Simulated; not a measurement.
# Ca2Al2F8O4, a composed functional: a self-consistent calculation at fixed positions

Program: an electronic-structure code (development build), plane waves with its own PAW datasets. The cell is disordered. It was generated, and needn't be a real material.

## Input

Lengths are in Å, energies in eV and positions fractional. Keys for the starting density, mixing and convergence are left out.

```yaml
crystal:
  lattice:
    - [6.58929, -0.338266, 0.205995]
    - [-0.538059, 6.140292, 0.342581]
    - [1.357552, 1.430396, 5.589326]
  atoms:
    - { symbol: Ca, position: [0.521133, 0.713711, 0.466077] }
    - { symbol: Ca, position: [0.213291, 0.927863, 0.00839] }
    - { symbol: Al, position: [0.959666, 0.348468, 0.150818] }
    - { symbol: Al, position: [0.755377, 0.076814, 0.919905] }
    - { symbol: F, position: [0.521639, 0.346388, 0.212124] }
    - { symbol: F, position: [0.003405, 0.147073, 0.530719] }
    - { symbol: F, position: [0.859998, 0.833707, 0.637633] }
    - { symbol: F, position: [0.193207, 0.950847, 0.473337] }
    - { symbol: F, position: [0.294667, 0.235987, 0.51234] }
    - { symbol: F, position: [0.908365, 0.516796, 0.488824] }
    - { symbol: F, position: [0.257821, 0.484248, 0.267026] }
    - { symbol: F, position: [0.164722, 0.357132, 0.758507] }
    - { symbol: O, position: [0.513106, 0.641295, 0.98706] }
    - { symbol: O, position: [0.715401, 0.479746, 0.812572] }
    - { symbol: O, position: [0.063971, 0.644415, 0.713731] }
    - { symbol: O, position: [0.810513, 0.684542, 0.025212] }
kpoints:
  mp_grid: { grid: [3, 3, 4], shift: [0.0, 0.0, 0.0] }
magnetization:
  spin_polarized: false
scf:
  occupations: { method: fermi_dirac }
  lower_state_search: "off"
hamiltonian:
  pseudopotentials: { kind: paw }
  xc: { exchange: r2scan, correlation: pbesol }
basis:
  ecutwfc: 500
```

## Result

- Free energy: -13474.6123 eV per cell, -842.1633 eV per atom (its zero depends on the PAW datasets)
- Energy extrapolated to zero smearing: -13474.4512 eV per cell
- Valence electrons: 106
- k-points at the start of the run: 19
- Spin: not polarised

Electrons near each atom are the smooth valence density's integral over a sphere (radii in Å: Ca 1.40, Al 1.40, F 0.96, O 0.95). The spheres may overlap, only waves up to 11 Å⁻¹ are summed, and the values aren't ionic charges.

| Atom | Electrons |
|---|---|
| Ca 1 | 8.13 |
| Ca 2 | 8.16 |
| Al 3 | 1.40 |
| Al 4 | 1.51 |
| F 5 | 6.59 |
| F 6 | 6.66 |
| F 7 | 6.61 |
| F 8 | 6.63 |
| F 9 | 6.59 |
| F 10 | 6.61 |
| F 11 | 6.64 |
| F 12 | 6.63 |
| O 13 | 5.28 |
| O 14 | 5.25 |
| O 15 | 5.24 |
| O 16 | 5.39 |

Long-wave Fourier components of the smooth valence density, as its integral over the cell times exp(-iG·r), in electrons:

| h k l | d, Å | Re | Im |
|---|---|---|---|
| 1 0 0 | 6.245 | 9.51 | -11.0 |
| 0 1 0 | 5.797 | -15.7 | 7.50 |
| 0 0 1 | 5.446 | -14.7 | 6.11 |
| 1 0 1 | 4.885 | -17.8 | 23.9 |
| 0 1 1 | 4.806 | -9.28 | 8.19 |
| 1 -1 0 | 4.802 | 20.3 | -8.25 |
| 1 1 1 | 3.968 | 11.3 | -7.55 |
| 1 1 0 | 3.851 | -5.10 | -9.90 |
| 1 -1 -1 | 3.667 | -5.03 | -6.45 |
| 1 0 -1 | 3.608 | -5.56 | -8.85 |
| 1 -1 1 | 3.540 | -3.53 | -5.48 |
| 0 1 -1 | 3.458 | -0.21 | 5.32 |
| 2 0 1 | 3.141 | -3.68 | -10.0 |
| 2 0 0 | 3.123 | -4.55 | -2.47 |

This state isn't known to be the ground state.
